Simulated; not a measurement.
# F8Ag2Na2Au, r2SCAN: a self-consistent calculation at fixed positions

Program: an electronic-structure code (development build), plane waves with its own PAW datasets. The cell is a crystal's, with a point defect. It was generated, and needn't be a real material.

## Input

Lengths are in Å, energies in eV and positions fractional. Keys for the starting density, mixing and convergence are left out.

```yaml
crystal:
  lattice:
    - [0.000558, 5.629839, -0.003559]
    - [5.606582, 0.000558, 0.001474]
    - [2.802165, 2.81859, -5.352174]
  atoms:
    - { symbol: F, position: [0.788646, 0.284773, 0.741003] }
    - { symbol: F, position: [0.314265, 0.436364, 0.741005] }
    - { symbol: F, position: [0.465303, 0.96794, 0.731855] }
    - { symbol: F, position: [0.959397, 0.818347, 0.743663] }
    - { symbol: F, position: [0.712403, 0.537242, 0.267587] }
    - { symbol: F, position: [0.193865, 0.712999, 0.241034] }
    - { symbol: F, position: [0.015393, 0.203445, 0.241696] }
    - { symbol: F, position: [0.563882, 0.032031, 0.259072] }
    - { symbol: Ag, position: [0.506748, 0.021706, 0.990839] }
    - { symbol: Ag, position: [0.992009, 0.492752, 0.003928] }
    - { symbol: Na, position: [0.234883, 0.234503, 0.507511] }
    - { symbol: Na, position: [0.768184, 0.774889, 0.458186] }
    - { symbol: Au, position: [0.898457, 0.026361, 0.017544] }
kpoints:
  mp_grid: { grid: [4, 4, 4], shift: [0.5, 0.0, 0.5] }
magnetization:
  spin_polarized: false
scf:
  occupations: { method: gaussian, width: 0.143 }
  lower_state_search: "off"
hamiltonian:
  pseudopotentials: { kind: paw }
  xc: r2scan
total_charge: -1
basis:
  ecutwfc: 500
```

## Result

- Free energy: -37812.0347 eV per cell, -2908.6181 eV per atom (its zero depends on the PAW datasets)
- Energy extrapolated to zero smearing: -37811.9773 eV per cell
- Valence electrons: 132
- k-points at the start of the run: 32
- Spin: not polarised

Electrons near each atom are the smooth valence density's integral over a sphere (radii in Å: F 0.96, Ag 1.40, Na 1.40, Au 1.40). The spheres may overlap, only waves up to 11 Å⁻¹ are summed, and the values aren't ionic charges.

| Atom | Electrons |
|---|---|
| F 1 | 6.88 |
| F 2 | 6.72 |
| F 3 | 6.74 |
| F 4 | 6.75 |
| F 5 | 6.78 |
| F 6 | 6.74 |
| F 7 | 6.86 |
| F 8 | 6.88 |
| Ag 9 | 19.15 |
| Ag 10 | 18.94 |
| Na 11 | 8.31 |
| Na 12 | 8.54 |
| Au 13 | 18.41 |

Long-wave Fourier components of the smooth valence density, as its integral over the cell times exp(-iG·r), in electrons:

| h k l | d, Å | Re | Im |
|---|---|---|---|
| 0 0 1 | 5.351 | 30.9 | -2.83 |
| 1 0 1 | 4.985 | 17.5 | 4.70 |
| 1 0 0 | 4.980 | 14.4 | 13.5 |
| 0 1 0 | 4.967 | 19.4 | -6.78 |
| 0 1 1 | 4.965 | 17.5 | -4.51 |
| 1 1 1 | 3.973 | -12.7 | 6.61 |
| 1 -1 0 | 3.972 | -15.8 | 9.38 |
| 1 -1 1 | 3.192 | -28.3 | 8.08 |
| 1 1 2 | 3.191 | -28.7 | -1.41 |
| 1 1 0 | 3.189 | -26.0 | 8.81 |
| 1 -1 -1 | 3.188 | -32.5 | 8.10 |
| 1 0 2 | 3.015 | 5.68 | 0.50 |
| 1 0 -1 | 3.012 | 5.27 | 11.7 |
| 0 1 -1 | 3.010 | 6.19 | -4.44 |

This state isn't known to be the ground state.
